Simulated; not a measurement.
# In4, PBE: a self-consistent calculation at fixed positions

Program: an electronic-structure code (development build), plane waves with its own PAW datasets. The cell is strained, with displaced atoms. It was generated, and needn't be a real material.

## Input

Lengths are in Å, energies in eV and positions fractional. Keys for the starting density, mixing and convergence are left out.

```yaml
crystal:
  lattice:
    - [-1.645508, 1.757504, 2.561539]
    - [4.952205, 1.850287, 2.510913]
    - [1.738291, 5.030116, -2.341454]
  atoms:
    - { symbol: In, position: [0.036253, 0.010421, 0.98404] }
    - { symbol: In, position: [0.518547, 0.49798, 0.003462] }
    - { symbol: In, position: [0.510338, 0.053058, 0.476912] }
    - { symbol: In, position: [0.890868, 0.487981, 0.526208] }
kpoints:
  mp_grid: { grid: [5, 4, 4], shift: [0.0, 0.5, 0.5] }
magnetization:
  spin_polarized: false
scf:
  occupations: { method: fermi_dirac }
  lower_state_search: "off"
hamiltonian:
  pseudopotentials: { kind: paw }
  xc: pbe
basis:
  ecutwfc: 420
```

## Result

- Free energy: -22391.1098 eV per cell, -5597.7775 eV per atom (its zero depends on the PAW datasets)
- Energy extrapolated to zero smearing: -22391.0681 eV per cell
- Valence electrons: 52
- k-points at the start of the run: 40
- Spin: not polarised

Electrons near each atom are the smooth valence density's integral over a sphere (radii in Å: In 1.40). The spheres may overlap, only waves up to 11 Å⁻¹ are summed, and the values aren't ionic charges.

| Atom | Electrons |
|---|---|
| In 1 | 11.35 |
| In 2 | 11.37 |
| In 3 | 11.37 |
| In 4 | 11.38 |

Long-wave Fourier components of the smooth valence density, as its integral over the cell times exp(-iG·r), in electrons:

| h k l | d, Å | Re | Im |
|---|---|---|---|
| 0 1 0 | 5.457 | -0.58 | -5.13 |
| 0 0 1 | 5.436 | 0.19 | 1.04 |
| 0 1 1 | 4.794 | 0.13 | 1.44 |
| 1 0 0 | 3.504 | -2.07 | 5.01 |
| 0 1 -1 | 3.309 | 0.58 | 4.08 |
| 1 1 0 | 3.062 | 2.36 | -5.34 |
| 1 0 -1 | 2.985 | 2.03 | -8.91 |
| 1 0 1 | 2.907 | 0.95 | -2.99 |
| 1 1 1 | 2.891 | 27.4 | -0.04 |
| 0 2 1 | 2.883 | 0.97 | 3.52 |
| 0 1 2 | 2.874 | 0.17 | 2.69 |
| 1 -1 0 | 2.847 | 1.38 | -8.12 |
| 1 -1 -1 | 2.771 | 25.6 | 3.19 |
| 0 2 0 | 2.728 | 25.9 | -3.94 |

This state isn't known to be the ground state.
